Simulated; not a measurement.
# I2Pt2Cl2, PBE: a self-consistent calculation at fixed positions

Program: an electronic-structure code (development build), plane waves with its own PAW datasets. The cell is a known structure type with other elements put in, at an estimated volume. It was generated, and needn't be a real material.

## Input

Lengths are in Å, energies in eV and positions fractional. Keys for the starting density, mixing and convergence are left out.

```yaml
crystal:
  lattice:
    - [4.042314, 0.0, 0.0]
    - [0.0, 3.605037, 0.0]
    - [0.0, 0.0, 8.634718]
  atoms:
    - { symbol: I, position: [0.0, 0.5, 0.113] }
    - { symbol: I, position: [0.5, 0.0, 0.887] }
    - { symbol: Pt, position: [0.0, 0.0, 0.98] }
    - { symbol: Pt, position: [0.5, 0.5, 0.02] }
    - { symbol: Cl, position: [0.0, 0.0, 0.336] }
    - { symbol: Cl, position: [0.5, 0.5, 0.664] }
kpoints:
  mp_grid: { grid: [5, 5, 2], shift: [0.5, 0.5, 0.5] }
magnetization:
  spin_polarized: false
scf:
  occupations: { method: fermi_dirac }
  lower_state_search: "off"
hamiltonian:
  pseudopotentials: { kind: paw }
  xc: pbe
basis:
  ecutwfc: 420
```

## Result

- Free energy: -42205.6116 eV per cell, -7034.2686 eV per atom (its zero depends on the PAW datasets)
- Energy extrapolated to zero smearing: -42205.5787 eV per cell
- Valence electrons: 84
- k-points at the start of the run: 9
- Spin: not polarised

Electrons near each atom are the smooth valence density's integral over a sphere (radii in Å: I 1.40, Pt 1.40, Cl 1.28). The spheres may overlap, only waves up to 11 Å⁻¹ are summed, and the values aren't ionic charges.

| Atom | Electrons |
|---|---|
| I 1 | 17.11 |
| I 2 | 17.11 |
| Pt 3 | 19.11 |
| Pt 4 | 19.11 |
| Cl 5 | 6.25 |
| Cl 6 | 6.25 |

Long-wave Fourier components of the smooth valence density, as its integral over the cell times exp(-iG·r), in electrons:

| h k l | d, Å | Re | Im |
|---|---|---|---|
| 0 0 1 | 8.635 | 50.3 | 0.00 |
| 0 0 2 | 4.317 | 26.1 | 0.00 |
| 1 0 1 | 3.661 | 0.00 | -19.6 |
| 1 0 -1 | 3.661 | 0.00 | 19.6 |
| 0 1 1 | 3.327 | 0.00 | 10.2 |
| 0 1 -1 | 3.327 | 0.00 | -10.2 |
| 1 0 2 | 2.951 | 0.00 | -8.34 |
| 1 0 -2 | 2.951 | 0.00 | 8.34 |
| 0 0 3 | 2.878 | 16.0 | 0.00 |
| 0 1 2 | 2.767 | 0.00 | 29.0 |
| 0 1 -2 | 2.767 | 0.00 | -29.0 |
| 1 1 0 | 2.691 | 7.31 | 0.00 |
| 1 -1 0 | 2.691 | 7.31 | 0.00 |
| 1 1 1 | 2.569 | 2.54 | 0.00 |

This state isn't known to be the ground state.
